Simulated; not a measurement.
# Rh2GdGe2, r2SCAN: a self-consistent calculation at fixed positions

Program: an electronic-structure code (development build), plane waves with its own PAW datasets. The cell is a known structure type with other elements put in, then strained and with its atoms displaced. It was generated, and needn't be a real material.

## Input

Lengths are in Å, energies in eV and positions fractional. Keys for the starting density, mixing and convergence are left out.

```yaml
crystal:
  lattice:
    - [-0.022432, 4.074368, 0.028195]
    - [4.130211, -0.022432, 0.041124]
    - [2.002522, 1.99075, -5.114997]
  atoms:
    - { symbol: Rh, position: [0.74187, 0.252662, 0.500431] }
    - { symbol: Rh, position: [0.24218, 0.749967, 0.493816] }
    - { symbol: Gd, position: [0.992729, 0.983347, 0.013178] }
    - { symbol: Ge, position: [0.376532, 0.384911, 0.249182] }
    - { symbol: Ge, position: [0.63156, 0.640177, 0.742674] }
kpoints:
  mp_grid: { grid: [5, 5, 4], shift: [0.5, 0.0, 0.5] }
magnetization:
  spin_polarized: false
scf:
  occupations: { method: methfessel_paxton, width: 0.0757 }
hamiltonian:
  pseudopotentials: { kind: paw }
  xc: r2scan
basis:
  ecutwfc: 500
```

## Result

- Free energy: -30779.1721 eV per cell, -6155.8344 eV per atom (its zero depends on the PAW datasets)
- Energy extrapolated to zero smearing: -30779.1721 eV per cell
- Valence electrons: 80
- k-points at the start of the run: 50
- Spin: not polarised

Electrons near each atom are the smooth valence density's integral over a sphere (radii in Å: Rh 1.40, Gd 1.40, Ge 1.40). The spheres may overlap, only waves up to 11 Å⁻¹ are summed, and the values aren't ionic charges.

| Atom | Electrons |
|---|---|
| Rh 1 | 16.55 |
| Rh 2 | 16.56 |
| Gd 3 | 15.89 |
| Ge 4 | 13.52 |
| Ge 5 | 13.50 |

Long-wave Fourier components of the smooth valence density, as its integral over the cell times exp(-iG·r), in electrons:

| h k l | d, Å | Re | Im |
|---|---|---|---|
| 0 0 1 | 5.149 | -14.8 | -1.74 |
| 0 1 0 | 3.860 | -2.86 | 2.53 |
| 0 1 1 | 3.806 | -2.07 | 1.11 |
| 1 0 0 | 3.806 | -2.69 | 0.95 |
| 1 0 1 | 3.770 | -3.35 | -0.50 |
| 1 -1 0 | 2.916 | 8.32 | -0.82 |
| 1 1 1 | 2.884 | 8.27 | -2.06 |
| 0 1 -1 | 2.666 | 22.2 | 0.40 |
| 1 0 -1 | 2.643 | 22.8 | 0.55 |
| 0 1 2 | 2.614 | 21.2 | -0.94 |
| 1 0 2 | 2.607 | 22.8 | -0.71 |
| 0 0 2 | 2.574 | 9.70 | -1.74 |
| 1 1 0 | 2.542 | 26.6 | 2.18 |
| 1 -1 1 | 2.542 | 26.8 | 0.10 |

This state isn't known to be the ground state.
